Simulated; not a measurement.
# MgSb, PBE with spin-orbit coupling: a self-consistent calculation at fixed positions

Program: an electronic-structure code (development build), plane waves with its own PAW datasets. The cell is a known structure type with other elements put in, then strained and with its atoms displaced. It was generated, and needn't be a real material.

## Input

Lengths are in Å, energies in eV and positions fractional. Keys for the starting density, mixing and convergence are left out.

```yaml
crystal:
  lattice:
    - [0.09621, 3.036768, 3.163846]
    - [3.220018, 0.055118, 3.204938]
    - [3.225029, 3.082871, 0.050108]
  atoms:
    - { symbol: Mg, position: [0.045341, 0.027328, 0.011566] }
    - { symbol: Sb, position: [0.183555, 0.246295, 0.284745] }
kpoints:
  mp_grid: { grid: [5, 5, 5], shift: [0.0, 0.5, 0.5] }
magnetization:
  noncollinear: true
  spin_orbit: true
scf:
  occupations: { method: gaussian, width: 0.0102 }
hamiltonian:
  pseudopotentials: { kind: paw_fr }
  xc: pbe
basis:
  ecutwfc: 420
```

## Result

- Free energy: -8409.9803 eV per cell, -4204.9901 eV per atom (its zero depends on the PAW datasets)
- Energy extrapolated to zero smearing: -8409.9803 eV per cell
- Valence electrons: 25
- k-points at the start of the run: 63
- Spin: spinor wavefunctions, with every site's spin moment under 0.01 μB

Electrons near each atom are the smooth valence density's integral over a sphere (radii in Å: Mg 1.40, Sb 1.40). The spheres may overlap, only waves up to 11 Å⁻¹ are summed, and the values aren't ionic charges.

| Atom | Electrons |
|---|---|
| Mg 1 | 9.18 |
| Sb 2 | 13.25 |

Long-wave Fourier components of the smooth valence density, as its integral over the cell times exp(-iG·r), in electrons:

| h k l | d, Å | Re | Im |
|---|---|---|---|
| 1 1 1 | 3.679 | 4.30 | 6.18 |
| 0 0 1 | 3.604 | 5.36 | -10.5 |
| 0 1 0 | 3.592 | 7.73 | -11.5 |
| 1 0 0 | 3.533 | 11.4 | -11.4 |
| 0 1 1 | 3.172 | -2.10 | 0.03 |
| 1 1 0 | 3.158 | -1.88 | -7.16 |
| 1 0 1 | 3.031 | -2.11 | -4.27 |
| 1 2 1 | 2.271 | 11.2 | -2.35 |
| 1 1 2 | 2.228 | 11.5 | -3.40 |
| 1 0 -1 | 2.207 | 11.3 | 2.61 |
| 2 1 1 | 2.189 | 9.36 | -0.55 |
| 0 1 -1 | 2.184 | 12.4 | 0.95 |
| 1 -1 0 | 2.157 | 12.0 | 1.80 |
| 1 2 2 | 1.938 | 4.15 | -9.38 |

This state isn't known to be the ground state.
